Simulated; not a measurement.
# Tl2Tm2, r2SCAN: a self-consistent calculation at fixed positions

Program: an electronic-structure code (development build), plane waves with its own PAW datasets. The cell is a known structure type with other elements put in, at an estimated volume. It was generated, and needn't be a real material.

## Input

Lengths are in Å, energies in eV and positions fractional. Keys for the starting density, mixing and convergence are left out.

```yaml
crystal:
  lattice:
    - [0.0, 6.11802958, 6.11802958]
    - [3.05901479, 0.0, 3.05901479]
    - [3.05901479, 3.05901479, 0.0]
  atoms:
    - { symbol: Tl, position: [0.0, 0.0, 0.0] }
    - { symbol: Tl, position: [0.5, 0.0, 0.0] }
    - { symbol: Tm, position: [0.25, 0.5, 0.5], spin: 2.0 }
    - { symbol: Tm, position: [0.75, 0.5, 0.5], spin: -2.0 }
kpoints:
  mp_grid: { grid: [3, 5, 5], shift: [0.0, 0.0, 0.0] }
magnetization:
  spin_polarized: true
scf:
  occupations: { method: cold, width: 0.2467 }
hamiltonian:
  pseudopotentials: { kind: paw }
  xc: r2scan
basis:
  ecutwfc: 500
```

## Result

- Free energy: -48763.4078 eV per cell, -12190.8519 eV per atom (its zero depends on the PAW datasets)
- Energy extrapolated to zero smearing: -48763.3725 eV per cell
- Valence electrons: 72
- k-points at the start of the run: 38 (the crystal's symmetry wasn't imposed)
- Spin: collinear
- Total spin moment of the cell: about 0.0 μB

Electrons near each atom are the smooth valence density's integral over a sphere (radii in Å: Tl 1.40, Tm 1.40). The spheres may overlap, only waves up to 11 Å⁻¹ are summed, and the values aren't ionic charges. The spin moments are the program's own, from other spheres that don't overlap.

| Atom | Electrons | Spin moment, μB |
|---|---|---|
| Tl 1 | 11.48 | 0.00 |
| Tl 2 | 11.48 | 0.00 |
| Tm 3 | 20.72 | 1.49 |
| Tm 4 | 20.72 | -1.49 |

Long-wave Fourier components of the smooth valence density, as its integral over the cell times exp(-iG·r), in electrons:

| h k l | d, Å | Re | Im |
|---|---|---|---|
| 0 0 1 | 3.532 | -17.9 | 0.00 |
| 0 1 0 | 3.532 | -17.9 | 0.00 |
| 2 0 0 | 3.532 | -17.9 | 0.00 |
| 2 1 1 | 3.532 | -17.9 | 0.00 |
| 0 1 1 | 3.059 | 45.7 | 0.00 |
| 2 0 1 | 3.059 | 45.7 | 0.00 |
| 2 1 0 | 3.059 | 45.7 | 0.00 |
| 2 2 1 | 2.163 | 33.8 | 0.00 |
| 4 1 1 | 2.163 | 33.8 | 0.00 |
| 0 1 -1 | 2.163 | 33.8 | 0.00 |
| 2 0 -1 | 2.163 | 33.8 | 0.00 |
| 2 1 2 | 2.163 | 33.8 | 0.00 |
| 2 -1 0 | 2.163 | 33.8 | 0.00 |
| 0 1 2 | 1.845 | -15.1 | 0.00 |

This state isn't known to be the ground state. An open f shell has many self-consistent states, and a run often ends in a higher one.
